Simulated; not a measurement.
# PdCoO2, PBE0: a self-consistent calculation at fixed positions

Program: an electronic-structure code (development build), plane waves with its own PAW datasets. The cell matches entry 4515175 of the Crystallography Open Database, at 0.989 times its volume per atom.

## Input

Lengths are in Å, energies in eV and positions fractional. Keys for the starting density, mixing and convergence are left out.

```yaml
crystal:
  lattice:
    - [1.41734, 2.454902, 0.0]
    - [-1.41734, 2.454902, 0.0]
    - [0.0, -1.636601, 5.938379]
  atoms:
    - { symbol: Pd, position: [0.0, 0.0, 0.0], spin: 1.0 }
    - { symbol: Co, position: [0.5, 0.5, 0.5], spin: 3.0 }
    - { symbol: O, position: [0.11215, 0.11215, 0.33645] }
    - { symbol: O, position: [0.88785, 0.88785, 0.66355] }
kpoints:
  mp_grid: { grid: [5, 5, 2], shift: [0, 0, 0] }
magnetization:
  spin_polarized: true
scf:
  occupations: { method: fermi_dirac }
hamiltonian:
  pseudopotentials: { kind: paw }
  xc: pbe0
basis:
  ecutwfc: 420
```

## Result

The hybrid ran on the mesh above. Its free energy and density were then corrected to a 7×7×3 mesh, by adding the change that a PBE run showed between the two meshes.

- Free energy: -13232.7230 eV per cell, -3308.1807 eV per atom (its zero depends on the PAW datasets)
- Valence electrons: 47
- k-points at the start of the run: 18
- Spin: collinear
- Total spin moment of the cell: about 0.4 μB

Electrons near each atom are the smooth valence density's integral over a sphere (radii in Å: Pd 1.40, Co 1.39, O 0.95). The spheres may overlap, only waves up to 11 Å⁻¹ are summed, and the values aren't ionic charges. The spin moments are the program's own, from other spheres that don't overlap.

| Atom | Electrons | Spin moment, μB |
|---|---|---|
| Pd 1 | 17.45 | 0.30 |
| Co 2 | 17.94 | 0.00 |
| O 3 | 5.80 | 0.01 |
| O 4 | 5.80 | 0.01 |

Long-wave Fourier components of the smooth valence density, as its integral over the cell times exp(-iG·r), in electrons:

| h k l | d, Å | Re | Im |
|---|---|---|---|
| 0 0 1 | 5.938 | -5.29 | 0.00 |
| 0 0 2 | 2.969 | 19.9 | 0.00 |
| 0 1 0 | 2.432 | 4.15 | 0.00 |
| 1 0 0 | 2.432 | 4.15 | 0.00 |
| 1 1 -1 | 2.432 | 4.15 | 0.00 |
| 0 1 -1 | 2.367 | 21.2 | 0.00 |
| 1 0 -1 | 2.367 | 21.2 | 0.00 |
| 1 1 0 | 2.367 | 21.2 | 0.00 |
| 0 1 1 | 2.150 | 12.1 | 0.00 |
| 1 0 1 | 2.150 | 12.1 | 0.00 |
| 1 1 -2 | 2.150 | 12.1 | 0.00 |
| 0 1 -2 | 2.022 | -7.74 | 0.00 |
| 1 0 -2 | 2.022 | -7.74 | 0.00 |
| 1 1 1 | 2.022 | -7.74 | 0.00 |

This state isn't known to be the ground state. A hybrid can settle in a wrong state on a partly filled d or f shell, so these values are doubtful.
